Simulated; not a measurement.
# YSb, a composed functional: a self-consistent calculation at fixed positions

Program: an electronic-structure code (development build), plane waves with its own PAW datasets. The cell is a known structure type with other elements put in, then strained and with its atoms displaced. It was generated, and needn't be a real material.

## Input

Lengths are in Å, energies in eV and positions fractional. Keys for the starting density, mixing and convergence are left out.

```yaml
crystal:
  lattice:
    - [-0.021304, 2.918726, 2.890161]
    - [3.048003, 0.001148, 2.86771]
    - [3.206658, 3.05493, -0.157507]
  atoms:
    - { symbol: "Y", position: [0.955862, 0.033387, 0.010107] }
    - { symbol: Sb, position: [0.52828, 0.477176, 0.509136] }
kpoints:
  mp_grid: { grid: [3, 3, 3], shift: [0, 0, 0] }
magnetization:
  spin_polarized: false
scf:
  occupations: { method: fermi_dirac }
hamiltonian:
  pseudopotentials: { kind: paw }
  xc:
    exchange: hjs_pbesol
    correlation: pbesol
    exx: { coeff: 0.333, omega: 0.25 }
basis:
  ecutwfc: 420
```

## Result

The hybrid ran on the mesh above. Its free energy and density were then corrected to a 5×5×5 mesh, by adding the change that a PBEsol run showed between the two meshes.

- Free energy: -10261.8621 eV per cell, -5130.9310 eV per atom (its zero depends on the PAW datasets)
- Valence electrons: 26
- k-points at the start of the run: 14
- Spin: not polarised

Electrons near each atom are the smooth valence density's integral over a sphere (radii in Å: Y 1.40, Sb 1.40). The spheres may overlap, only waves up to 11 Å⁻¹ are summed, and the values aren't ionic charges.

| Atom | Electrons |
|---|---|
| Y 1 | 8.86 |
| Sb 2 | 13.43 |

Long-wave Fourier components of the smooth valence density, as its integral over the cell times exp(-iG·r), in electrons:

| h k l | d, Å | Re | Im |
|---|---|---|---|
| 0 0 1 | 3.666 | -4.07 | 0.20 |
| 1 0 0 | 3.451 | -4.05 | 3.45 |
| 0 1 0 | 3.425 | -3.99 | -2.69 |
| 1 1 1 | 3.418 | -3.92 | 0.94 |
| 0 1 1 | 3.132 | 14.5 | -0.66 |
| 1 0 1 | 2.982 | 13.6 | -1.01 |
| 1 1 0 | 2.952 | 13.8 | 0.03 |
| 1 0 -1 | 2.212 | 9.72 | 0.36 |
| 1 1 2 | 2.207 | 9.82 | -1.19 |
| 0 1 -1 | 2.145 | 9.34 | 0.79 |
| 1 -1 0 | 2.115 | 8.71 | -0.47 |
| 1 2 1 | 2.089 | 9.16 | -0.32 |
| 2 1 1 | 2.054 | 8.62 | -0.76 |
| 0 1 2 | 1.933 | -2.97 | -1.03 |

This state isn't known to be the ground state.
